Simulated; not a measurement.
# ScSnNi2, a composed functional: a self-consistent calculation at fixed positions

Program: an electronic-structure code (development build), plane waves with its own PAW datasets. The cell is a known structure type with other elements put in, then strained and with its atoms displaced. It was generated, and needn't be a real material.

## Input

Lengths are in Å, energies in eV and positions fractional. Keys for the starting density, mixing and convergence are left out.

```yaml
crystal:
  lattice:
    - [-0.022563, 3.296844, 3.1982]
    - [3.161817, 0.009317, 3.16632]
    - [3.167979, 3.271126, 0.003155]
  atoms:
    - { symbol: Sc, position: [0.560017, 0.560734, 0.439311] }
    - { symbol: Sn, position: [0.045053, 0.937528, 0.986635] }
    - { symbol: Ni, position: [0.228321, 0.285053, 0.297903], spin: 2.0 }
    - { symbol: Ni, position: [0.808417, 0.787173, 0.71754], spin: 2.0 }
kpoints:
  mp_grid: { grid: [3, 3, 3], shift: [0, 0, 0] }
magnetization:
  spin_polarized: true
scf:
  occupations: { method: fermi_dirac, width: 0.0677 }
hamiltonian:
  pseudopotentials: { kind: paw }
  xc:
    exchange: hjs_pbesol
    correlation: pbesol
    exx: { coeff: 0.279, omega: 0.189 }
basis:
  ecutwfc: 420
```

## Result

- Free energy: -19725.6491 eV per cell, -4931.4123 eV per atom (its zero depends on the PAW datasets)
- Energy extrapolated to zero smearing: -19725.6453 eV per cell
- Valence electrons: 61
- k-points at the start of the run: 14
- Spin: collinear
- Total spin moment of the cell: about 1.2 μB

Electrons near each atom are the smooth valence density's integral over a sphere (radii in Å: Sc 1.40, Sn 1.40, Ni 1.38). The spheres may overlap, only waves up to 11 Å⁻¹ are summed, and the values aren't ionic charges. The spin moments are the program's own, from other spheres that don't overlap.

| Atom | Electrons | Spin moment, μB |
|---|---|---|
| Sc 1 | 9.60 | -0.01 |
| Sn 2 | 12.51 | 0.02 |
| Ni 3 | 17.72 | 0.41 |
| Ni 4 | 17.55 | 0.83 |

Long-wave Fourier components of the smooth valence density, as the integral over the cell of the density times exp(-iG·r), in electrons:

| h k l | d, Å | Re | Im |
|---|---|---|---|
| 1 0 0 | 3.739 | 9.83 | -0.89 |
| 1 1 1 | 3.703 | 2.44 | 4.71 |
| 0 0 1 | 3.700 | -4.74 | -1.68 |
| 0 1 0 | 3.689 | 2.21 | 6.30 |
| 1 0 1 | 3.279 | -12.7 | 2.95 |
| 1 1 0 | 3.180 | -12.3 | 5.50 |
| 0 1 1 | 3.176 | -12.0 | 11.4 |
| 2 1 1 | 2.296 | 29.3 | -14.7 |
| 1 -1 0 | 2.287 | 32.0 | -1.29 |
| 1 1 2 | 2.276 | 31.0 | -7.91 |
| 0 1 -1 | 2.271 | 31.2 | -5.39 |
| 1 0 -1 | 2.257 | 29.2 | -6.71 |
| 1 2 1 | 2.237 | 27.0 | -13.2 |
| 2 0 1 | 1.976 | -4.12 | 0.52 |

This state isn't known to be the ground state.
